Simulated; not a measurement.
# O6Ba2B2Ca, a composed functional: a self-consistent calculation at fixed positions

Program: an electronic-structure code (development build), plane waves with its own PAW datasets. The cell is disordered. It was generated, and needn't be a real material.

## Input

Lengths are in Å, energies in eV and positions fractional. Keys for the starting density, mixing and convergence are left out.

```yaml
crystal:
  lattice:
    - [5.968717, -0.79219, -1.281843]
    - [-0.895607, 4.857865, 0.050232]
    - [0.28055, 0.156149, 6.072218]
  atoms:
    - { symbol: O, position: [0.93871, 0.975452, 0.424507] }
    - { symbol: O, position: [0.562287, 0.055086, 0.493456] }
    - { symbol: Ba, position: [0.208991, 0.786236, 0.757] }
    - { symbol: Ba, position: [0.424727, 0.501576, 0.311832] }
    - { symbol: O, position: [0.995116, 0.349875, 0.429218] }
    - { symbol: O, position: [0.244631, 0.936287, 0.193575] }
    - { symbol: O, position: [0.59592, 0.612962, 0.921462] }
    - { symbol: O, position: [0.957185, 0.168623, 0.713791] }
    - { symbol: B, position: [0.743034, 0.799711, 0.68631] }
    - { symbol: B, position: [0.69659, 0.380732, 0.70619] }
    - { symbol: Ca, position: [0.727519, 0.129648, 0.085443] }
kpoints:
  mp_grid: { grid: [3, 4, 3], shift: [0.0, 0.0, 0.5] }
magnetization:
  spin_polarized: false
scf:
  occupations: { method: fermi_dirac }
  lower_state_search: "off"
hamiltonian:
  pseudopotentials: { kind: paw }
  xc: { exchange: r2scan, correlation: pbesol }
basis:
  ecutwfc: 500
```

## Result

- Free energy: -17498.7634 eV per cell, -1590.7967 eV per atom (its zero depends on the PAW datasets)
- Energy extrapolated to zero smearing: -17498.7250 eV per cell
- Valence electrons: 72
- k-points at the start of the run: 19
- Spin: not polarised

Electrons near each atom are the smooth valence density's integral over a sphere (radii in Å: O 0.95, Ba 1.40, B 1.15, Ca 1.40). The spheres may overlap, only waves up to 11 Å⁻¹ are summed, and the values aren't ionic charges.

| Atom | Electrons |
|---|---|
| O 1 | 5.43 |
| O 2 | 5.49 |
| Ba 3 | 7.39 |
| Ba 4 | 7.42 |
| O 5 | 5.46 |
| O 6 | 5.50 |
| O 7 | 5.58 |
| O 8 | 5.48 |
| B 9 | 2.35 |
| B 10 | 2.29 |
| Ca 11 | 8.38 |

Long-wave Fourier components of the smooth valence density, as the integral over the cell of the density times exp(-iG·r), in electrons:

| h k l | d, Å | Re | Im |
|---|---|---|---|
| 0 0 1 | 5.994 | -6.97 | -1.85 |
| 1 0 0 | 5.782 | 0.11 | 5.64 |
| 0 1 0 | 4.704 | 10.4 | -3.12 |
| 1 0 -1 | 4.557 | -4.10 | -2.43 |
| 1 -1 0 | 4.355 | -3.67 | 9.04 |
| 1 0 1 | 3.854 | -11.2 | 5.59 |
| 0 1 -1 | 3.747 | 1.54 | 7.59 |
| 1 -1 -1 | 3.707 | 0.35 | -4.39 |
| 0 1 1 | 3.656 | -6.86 | 2.27 |
| 1 -1 1 | 3.364 | 0.00 | -3.75 |
| 1 1 0 | 3.203 | 15.2 | -4.50 |
| 0 0 2 | 2.997 | -0.27 | 2.69 |
| 1 1 -1 | 2.963 | 0.80 | -3.12 |
| 2 0 0 | 2.891 | 3.00 | -3.30 |

This state isn't known to be the ground state.
